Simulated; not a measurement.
# TiS2Na, a composed functional: a self-consistent calculation at fixed positions

Program: an electronic-structure code (development build), plane waves with its own PAW datasets. The cell is a known structure type with other elements put in, at an estimated volume. It was generated, and needn't be a real material.

## Input

Lengths are in Å, energies in eV and positions fractional. Keys for the starting density, mixing and convergence are left out.

```yaml
crystal:
  lattice:
    - [1.6815286, 2.9124925, 0.0]
    - [-1.6815286, 2.9124925, 0.0]
    - [0.0, -1.941658, 7.04238859]
  atoms:
    - { symbol: Ti, position: [0.0, 0.0, 0.0], spin: 1.0 }
    - { symbol: S, position: [0.61, 0.61, 0.83] }
    - { symbol: Na, position: [0.83, 0.83, 0.49] }
    - { symbol: S, position: [0.4, 0.4, 0.2] }
kpoints:
  mp_grid: { grid: [6, 6, 3], shift: [0, 0, 0] }
magnetization:
  spin_polarized: true
scf:
  occupations: { method: fermi_dirac }
hamiltonian:
  pseudopotentials: { kind: paw }
  xc: { exchange: pbe, correlation: pbe, exx: { coeff: 0.272 } }
basis:
  ecutwfc: 420
```

## Result

- Free energy: -5796.7912 eV per cell, -1449.1978 eV per atom (its zero depends on the PAW datasets)
- Energy extrapolated to zero smearing: -5796.7912 eV per cell
- Valence electrons: 33
- k-points at the start of the run: 34
- Spin: collinear
- Total spin moment of the cell: about 1.0 μB

Electrons near each atom are the smooth valence density's integral over a sphere (radii in Å: Ti 1.40, S 1.32, Na 1.40). The spheres may overlap, only waves up to 11 Å⁻¹ are summed, and the values aren't ionic charges. The spin moments are the program's own, from other spheres that don't overlap.

| Atom | Electrons | Spin moment, μB |
|---|---|---|
| Ti 1 | 11.47 | 0.67 |
| S 2 | 5.71 | 0.00 |
| Na 3 | 8.28 | 0.01 |
| S 4 | 5.60 | -0.01 |

Long-wave Fourier components of the smooth valence density, as its integral over the cell times exp(-iG·r), in electrons:

| h k l | d, Å | Re | Im |
|---|---|---|---|
| 0 0 1 | 7.042 | 6.62 | -0.94 |
| 0 0 2 | 3.521 | 10.4 | 1.78 |
| 1 0 0 | 2.885 | 6.23 | 5.91 |
| 0 1 0 | 2.885 | 6.23 | 5.91 |
| 1 1 -1 | 2.885 | 6.23 | -5.91 |
| 1 0 -1 | 2.808 | 4.67 | -5.41 |
| 0 1 -1 | 2.808 | 4.67 | -5.41 |
| 1 1 0 | 2.808 | 4.67 | 5.41 |
| 0 1 1 | 2.550 | 0.36 | -5.20 |
| 1 0 1 | 2.550 | 0.36 | -5.20 |
| 1 1 -2 | 2.550 | 0.36 | 5.20 |
| 1 0 -2 | 2.398 | 12.6 | 5.38 |
| 1 1 1 | 2.398 | 12.6 | -5.38 |
| 0 1 -2 | 2.398 | 12.6 | 5.38 |

This state isn't known to be the ground state.
